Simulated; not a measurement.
# In4As4Ca2, r2SCAN: a self-consistent calculation at fixed positions

Program: an electronic-structure code (development build), plane waves with its own PAW datasets. The cell is strained, with displaced atoms. It was generated, and needn't be a real material.

## Input

Lengths are in Å, energies in eV and positions fractional. Keys for the starting density, mixing and convergence are left out.

```yaml
crystal:
  lattice:
    - [4.142218, 0.029618, -0.063122]
    - [-2.045459, 3.604155, 0.018431]
    - [-0.269733, -0.064788, 18.001656]
  atoms:
    - { symbol: In, position: [0.366904, 0.663462, 0.155241] }
    - { symbol: In, position: [0.786715, 0.308636, 0.663384] }
    - { symbol: In, position: [0.326595, 0.709133, 0.313248] }
    - { symbol: In, position: [0.648101, 0.324886, 0.828325] }
    - { symbol: As, position: [0.230747, 0.669159, 0.600073] }
    - { symbol: As, position: [0.666809, 0.353272, 0.103704] }
    - { symbol: As, position: [0.328371, 0.686268, 0.884341] }
    - { symbol: As, position: [0.664564, 0.442642, 0.404547] }
    - { symbol: Ca, position: [0.01105, 0.028395, 0.995583] }
    - { symbol: Ca, position: [0.995558, 0.10672, 0.508089] }
kpoints:
  mp_grid: { grid: [5, 5, 1], shift: [0.5, 0.5, 0.5] }
magnetization:
  spin_polarized: false
scf:
  occupations: { method: fermi_dirac }
  lower_state_search: "off"
hamiltonian:
  pseudopotentials: { kind: paw }
  xc: r2scan
basis:
  ecutwfc: 500
```

## Result

- Free energy: -45552.7897 eV per cell, -4555.2790 eV per atom (its zero depends on the PAW datasets)
- Energy extrapolated to zero smearing: -45552.7788 eV per cell
- Valence electrons: 132
- k-points at the start of the run: 13
- Spin: not polarised

Electrons near each atom are the smooth valence density's integral over a sphere (radii in Å: In 1.40, As 1.40, Ca 1.40). The spheres may overlap, only waves up to 11 Å⁻¹ are summed, and the values aren't ionic charges.

| Atom | Electrons |
|---|---|
| In 1 | 11.59 |
| In 2 | 11.78 |
| In 3 | 11.32 |
| In 4 | 11.52 |
| As 5 | 14.66 |
| As 6 | 14.34 |
| As 7 | 14.26 |
| As 8 | 14.05 |
| Ca 9 | 8.38 |
| Ca 10 | 8.50 |

Long-wave Fourier components of the smooth valence density, as its integral over the cell times exp(-iG·r), in electrons:

| h k l | d, Å | Re | Im |
|---|---|---|---|
| 0 0 1 | 17.995 | 0.24 | 1.81 |
| 0 0 2 | 8.998 | 8.00 | -3.42 |
| 0 0 3 | 5.998 | -5.91 | 1.49 |
| 0 0 4 | 4.499 | -44.2 | -7.00 |
| 0 1 0 | 3.619 | -30.0 | 2.27 |
| 1 0 0 | 3.616 | -15.8 | -0.77 |
| 0 0 5 | 3.599 | -2.98 | -5.64 |
| 1 -1 0 | 3.572 | -30.1 | 1.45 |
| 1 0 -1 | 3.566 | -8.97 | -10.9 |
| 0 1 -1 | 3.552 | -3.60 | -3.74 |
| 0 1 1 | 3.543 | 11.1 | 4.08 |
| 1 0 1 | 3.525 | -11.1 | 9.10 |
| 1 -1 -1 | 3.519 | 4.12 | 11.4 |
| 1 -1 1 | 3.489 | 1.99 | -11.5 |

This state isn't known to be the ground state.
